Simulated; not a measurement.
# H2Y2CAs, PBE: a self-consistent calculation at fixed positions

Program: an electronic-structure code (development build), plane waves with its own PAW datasets. The cell is a crystal's, with a point defect. It was generated, and needn't be a real material.

## Input

Lengths are in Å, energies in eV and positions fractional. Keys for the starting density, mixing and convergence are left out.

```yaml
crystal:
  lattice:
    - [1.90822, 3.342693, 0.008791]
    - [-2.080337, 3.442064, 0.042589]
    - [-0.055448, 0.048666, 6.837849]
  atoms:
    - { symbol: H, position: [0.331988, 0.330799, 0.60698] }
    - { symbol: H, position: [0.666074, 0.65281, 0.396773] }
    - { symbol: "Y", position: [0.342774, 0.326894, 0.219722] }
    - { symbol: "Y", position: [0.674534, 0.659209, 0.775536] }
    - { symbol: C, position: [0.964769, 0.025323, 0.997028] }
    - { symbol: As, position: [0.006278, 0.995306, 0.476461] }
kpoints:
  mp_grid: { grid: [5, 5, 3], shift: [0.5, 0.5, 0.5] }
magnetization:
  spin_polarized: false
scf:
  occupations: { method: methfessel_paxton, width: 0.0607 }
  lower_state_search: "off"
hamiltonian:
  pseudopotentials: { kind: paw }
  xc: pbe
basis:
  ecutwfc: 420
```

## Result

- Free energy: -12836.4896 eV per cell, -2139.4149 eV per atom (its zero depends on the PAW datasets)
- Energy extrapolated to zero smearing: -12836.4893 eV per cell
- Valence electrons: 43
- k-points at the start of the run: 38
- Spin: not polarised

Electrons near each atom are the smooth valence density's integral over a sphere (radii in Å: H 0.66, Y 1.40, C 1.06, As 1.40). The spheres may overlap, only waves up to 11 Å⁻¹ are summed, and the values aren't ionic charges.

| Atom | Electrons |
|---|---|
| H 1 | 0.57 |
| H 2 | 0.57 |
| Y 3 | 8.85 |
| Y 4 | 8.77 |
| C 5 | 3.39 |
| As 6 | 14.10 |

Long-wave Fourier components of the smooth valence density, as its integral over the cell times exp(-iG·r), in electrons:

| h k l | d, Å | Re | Im |
|---|---|---|---|
| 0 0 1 | 6.837 | -8.07 | -1.89 |
| 0 1 0 | 3.513 | 6.92 | -0.49 |
| 0 0 2 | 3.418 | 2.31 | 2.94 |
| 1 1 0 | 3.389 | 7.03 | 0.13 |
| 1 0 0 | 3.362 | 6.78 | 0.47 |
| 0 1 1 | 3.152 | -16.8 | -2.74 |
| 0 1 -1 | 3.098 | 0.38 | 1.00 |
| 1 1 1 | 3.054 | 0.32 | -1.19 |
| 1 0 -1 | 3.025 | 0.21 | 1.85 |
| 1 1 -1 | 3.019 | -16.3 | 2.03 |
| 1 0 1 | 3.009 | -16.3 | -0.13 |
| 0 1 2 | 2.476 | 10.4 | 2.68 |
| 0 1 -2 | 2.424 | 16.7 | -2.45 |
| 1 1 2 | 2.424 | 16.7 | 2.72 |

This state isn't known to be the ground state.
